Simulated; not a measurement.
# Tl2Tb2, PBE: a self-consistent calculation at fixed positions

Program: an electronic-structure code (development build), plane waves with its own PAW datasets. The cell is strained, with displaced atoms. It was generated, and needn't be a real material.

## Input

Lengths are in Å, energies in eV and positions fractional. Keys for the starting density, mixing and convergence are left out.

```yaml
crystal:
  lattice:
    - [7.496443, -0.056096, 0.004407]
    - [-0.028048, 3.627432, 0.054653]
    - [0.002204, 0.054653, 3.739507]
  atoms:
    - { symbol: Tl, position: [0.275664, 0.577451, 0.462623] }
    - { symbol: Tl, position: [0.726048, 0.483079, 0.464194] }
    - { symbol: Tb, position: [0.99218, 0.0538, 0.936057] }
    - { symbol: Tb, position: [0.469534, 0.011818, 0.925722] }
kpoints:
  mp_grid: { grid: [3, 5, 5], shift: [0.0, 0.5, 0.5] }
magnetization:
  spin_polarized: true
scf:
  occupations: { method: fermi_dirac }
hamiltonian:
  pseudopotentials: { kind: paw }
  xc: pbe
basis:
  ecutwfc: 420
```

## Result

- Free energy: -42776.5868 eV per cell, -10694.1467 eV per atom (its zero depends on the PAW datasets)
- Energy extrapolated to zero smearing: -42776.3808 eV per cell
- Valence electrons: 64
- k-points at the start of the run: 38
- Spin: collinear
- Total spin moment of the cell: about -0.1 μB

Electrons near each atom are the smooth valence density's integral over a sphere (radii in Å: Tl 1.40, Tb 1.40). The spheres may overlap, only waves up to 11 Å⁻¹ are summed, and the values aren't ionic charges. The spin moments are the program's own, from other spheres that don't overlap.

| Atom | Electrons | Spin moment, μB |
|---|---|---|
| Tl 1 | 11.56 | 0.00 |
| Tl 2 | 11.45 | 0.00 |
| Tb 3 | 16.76 | -5.89 |
| Tb 4 | 16.92 | 5.83 |

Long-wave Fourier components of the smooth valence density, as its integral over the cell times exp(-iG·r), in electrons:

| h k l | d, Å | Re | Im |
|---|---|---|---|
| 1 0 0 | 7.496 | -3.33 | -2.41 |
| 2 0 0 | 3.748 | 9.52 | 6.54 |
| 0 0 1 | 3.738 | 7.68 | 7.41 |
| 0 1 0 | 3.626 | 9.88 | -2.32 |
| 1 0 1 | 3.347 | 3.61 | -1.72 |
| 1 0 -1 | 3.343 | 2.08 | -1.48 |
| 1 -1 0 | 3.284 | -2.64 | 1.02 |
| 1 1 0 | 3.245 | 6.00 | -6.21 |
| 2 0 1 | 2.649 | 27.0 | 15.2 |
| 2 0 -1 | 2.645 | 31.1 | -6.64 |
| 0 1 1 | 2.642 | 31.2 | 5.06 |
| 2 -1 0 | 2.626 | 30.1 | 11.0 |
| 2 1 0 | 2.586 | 28.8 | -1.20 |
| 0 1 -1 | 2.565 | 25.9 | -16.4 |

This state isn't known to be the ground state. An open f shell has many self-consistent states, and a run often ends in a higher one.
